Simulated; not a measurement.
# Ir3Au4F12, r2SCAN +U: a self-consistent calculation at fixed positions

Program: an electronic-structure code (development build), plane waves with its own PAW datasets. The cell is a crystal's, with a point defect. It was generated, and needn't be a real material.

## Input

Lengths are in Å, energies in eV and positions fractional. Keys for the starting density, mixing and convergence are left out.

```yaml
crystal:
  lattice:
    - [3.762607, 0.002468, -3.74973]
    - [0.00678, 7.539377, 0.001844]
    - [3.762789, 0.004312, 3.749912]
  atoms:
    - { symbol: Ir, position: [0.9882, 0.999826, 0.011436] }
    - { symbol: Ir, position: [0.000812, 0.503415, 0.993685] }
    - { symbol: Ir, position: [0.514939, 0.509366, 0.510691] }
    - { symbol: Au, position: [0.025659, 0.251989, 0.513728] }
    - { symbol: Au, position: [0.992664, 0.727339, 0.493147] }
    - { symbol: Au, position: [0.498457, 0.224128, 0.008422] }
    - { symbol: Au, position: [0.505014, 0.763541, 0.01426] }
    - { symbol: F, position: [0.227057, 0.983598, 0.269926] }
    - { symbol: F, position: [0.254085, 0.510042, 0.240363] }
    - { symbol: F, position: [0.729802, 0.991921, 0.76224] }
    - { symbol: F, position: [0.775781, 0.497883, 0.753881] }
    - { symbol: F, position: [0.998512, 0.230124, 0.002332] }
    - { symbol: F, position: [0.025849, 0.737351, 0.024377] }
    - { symbol: F, position: [0.485378, 0.244505, 0.502613] }
    - { symbol: F, position: [0.518328, 0.758511, 0.489053] }
    - { symbol: F, position: [0.232158, 0.027997, 0.781282] }
    - { symbol: F, position: [0.263922, 0.463044, 0.746052] }
    - { symbol: F, position: [0.735541, 0.998436, 0.260371] }
    - { symbol: F, position: [0.786022, 0.486744, 0.231601] }
kpoints:
  mp_grid: { grid: [4, 3, 4], shift: [0.5, 0.5, 0.5] }
magnetization:
  spin_polarized: false
scf:
  occupations: { method: fermi_dirac }
hamiltonian:
  pseudopotentials: { kind: paw }
  xc: r2scan
  hubbard:
    projectors: all-electron-ortho-atomic
    sites: [{ species: Ir, l: d, u: 3.29, j: 0.53 }]
basis:
  ecutwfc: 500
```

## Result

- Free energy: -98183.9039 eV per cell, -5167.5739 eV per atom (its zero depends on the PAW datasets)
- Energy extrapolated to zero smearing: -98183.8684 eV per cell
- Valence electrons: 211
- k-points at the start of the run: 24
- Spin: not polarised

Electrons near each atom are the smooth valence density's integral over a sphere (radii in Å: Ir 1.40, Au 1.40, F 0.96). The spheres may overlap, only waves up to 11 Å⁻¹ are summed, and the values aren't ionic charges.

| Atom | Electrons |
|---|---|
| Ir 1 | 17.77 |
| Ir 2 | 18.02 |
| Ir 3 | 16.71 |
| Au 4 | 17.66 |
| Au 5 | 17.69 |
| Au 6 | 17.65 |
| Au 7 | 17.65 |
| F 8 | 6.79 |
| F 9 | 6.89 |
| F 10 | 6.77 |
| F 11 | 7.04 |
| F 12 | 6.99 |
| F 13 | 6.97 |
| F 14 | 6.72 |
| F 15 | 6.77 |
| F 16 | 6.87 |
| F 17 | 6.92 |
| F 18 | 6.80 |
| F 19 | 7.02 |

Eigenvalues of the Hubbard occupation matrices (for one spin):

- Ir 1 5d: 0.29 0.34 0.98 0.98 0.99
- Ir 2 5d: 0.29 0.31 0.98 0.99 0.99
- Ir 3 5d: 0.26 0.33 0.99 0.99 1.00

Long-wave Fourier components of the smooth valence density, as its integral over the cell times exp(-iG·r), in electrons:

| h k l | d, Å | Re | Im |
|---|---|---|---|
| 0 1 0 | 7.539 | -12.3 | -0.59 |
| 0 0 1 | 5.312 | 15.3 | -2.55 |
| 1 0 0 | 5.312 | 15.5 | -0.22 |
| 0 1 1 | 4.346 | 24.3 | -3.00 |
| 1 1 0 | 4.344 | -0.34 | -0.54 |
| 1 -1 0 | 4.340 | 10.1 | 0.81 |
| 0 1 -1 | 4.339 | 11.1 | 1.91 |
| 0 2 0 | 3.770 | 4.10 | -6.73 |
| 1 0 1 | 3.763 | 3.79 | 0.38 |
| 1 0 -1 | 3.750 | 3.79 | 1.22 |
| 1 1 1 | 3.369 | -5.24 | -2.22 |
| 1 -1 1 | 3.364 | -16.4 | 4.73 |
| 1 -1 -1 | 3.358 | -14.1 | -3.60 |
| 1 1 -1 | 3.357 | -8.90 | 5.50 |

This state isn't known to be the ground state.
